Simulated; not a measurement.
# Bi2I2F2, a composed functional: a self-consistent calculation at fixed positions

Program: an electronic-structure code (development build), plane waves with its own PAW datasets. The cell is a known structure type with other elements put in, then strained and with its atoms displaced. It was generated, and needn't be a real material.

## Input

Lengths are in Å, energies in eV and positions fractional. Keys for the starting density, mixing and convergence are left out.

```yaml
crystal:
  lattice:
    - [4.100151, -0.149921, -0.057603]
    - [-0.149921, 4.282485, -0.036707]
    - [-0.119627, -0.076231, 8.830596]
  atoms:
    - { symbol: Bi, position: [0.253447, 0.232161, 0.177815] }
    - { symbol: Bi, position: [0.729537, 0.771161, 0.843731] }
    - { symbol: I, position: [0.201307, 0.253265, 0.666017] }
    - { symbol: I, position: [0.772533, 0.742706, 0.34226] }
    - { symbol: F, position: [0.761344, 0.218799, 0.009355] }
    - { symbol: F, position: [0.233235, 0.759695, 0.991336] }
kpoints:
  mp_grid: { grid: [3, 3, 1], shift: [0, 0, 0] }
magnetization:
  spin_polarized: false
scf:
  occupations: { method: fermi_dirac, width: 0.0332 }
hamiltonian:
  pseudopotentials: { kind: paw }
  xc:
    exchange: hjs_pbesol
    correlation: pbesol
    exx: { coeff: 0.302, omega: 0.198 }
basis:
  ecutwfc: 420
```

## Result

The hybrid ran on the mesh above. Its free energy and density were then corrected to a 5×4×2 mesh, by adding the change that a PBEsol run showed between the two meshes.

- Free energy: -41122.4259 eV per cell, -6853.7377 eV per atom (its zero depends on the PAW datasets)
- Valence electrons: 78
- k-points at the start of the run: 5
- Spin: not polarised

Electrons near each atom are the smooth valence density's integral over a sphere (radii in Å: Bi 1.40, I 1.40, F 0.96). The spheres may overlap, only waves up to 11 Å⁻¹ are summed, and the values aren't ionic charges.

| Atom | Electrons |
|---|---|
| Bi 1 | 12.51 |
| Bi 2 | 12.49 |
| I 3 | 15.06 |
| I 4 | 15.05 |
| F 5 | 6.70 |
| F 6 | 6.70 |

Long-wave Fourier components of the smooth valence density, as its integral over the cell times exp(-iG·r), in electrons:

| h k l | d, Å | Re | Im |
|---|---|---|---|
| 0 0 1 | 8.827 | 10.5 | -0.52 |
| 0 0 2 | 4.413 | -9.75 | 1.96 |
| 0 1 0 | 4.274 | 3.25 | 0.00 |
| 1 0 0 | 4.091 | 5.10 | 0.33 |
| 0 1 -1 | 3.875 | -0.15 | 0.40 |
| 0 1 1 | 3.819 | 6.36 | 0.96 |
| 1 0 -1 | 3.753 | -6.38 | -0.54 |
| 1 0 1 | 3.672 | 1.53 | 1.20 |
| 0 1 -2 | 3.099 | 34.1 | 3.02 |
| 1 -1 0 | 3.067 | 24.7 | 2.93 |
| 1 0 -2 | 3.044 | 29.3 | 4.76 |
| 0 1 2 | 3.042 | -32.1 | 2.81 |
| 1 0 2 | 2.959 | -29.8 | 0.48 |
| 0 0 3 | 2.942 | 15.5 | 1.45 |

This state isn't known to be the ground state.
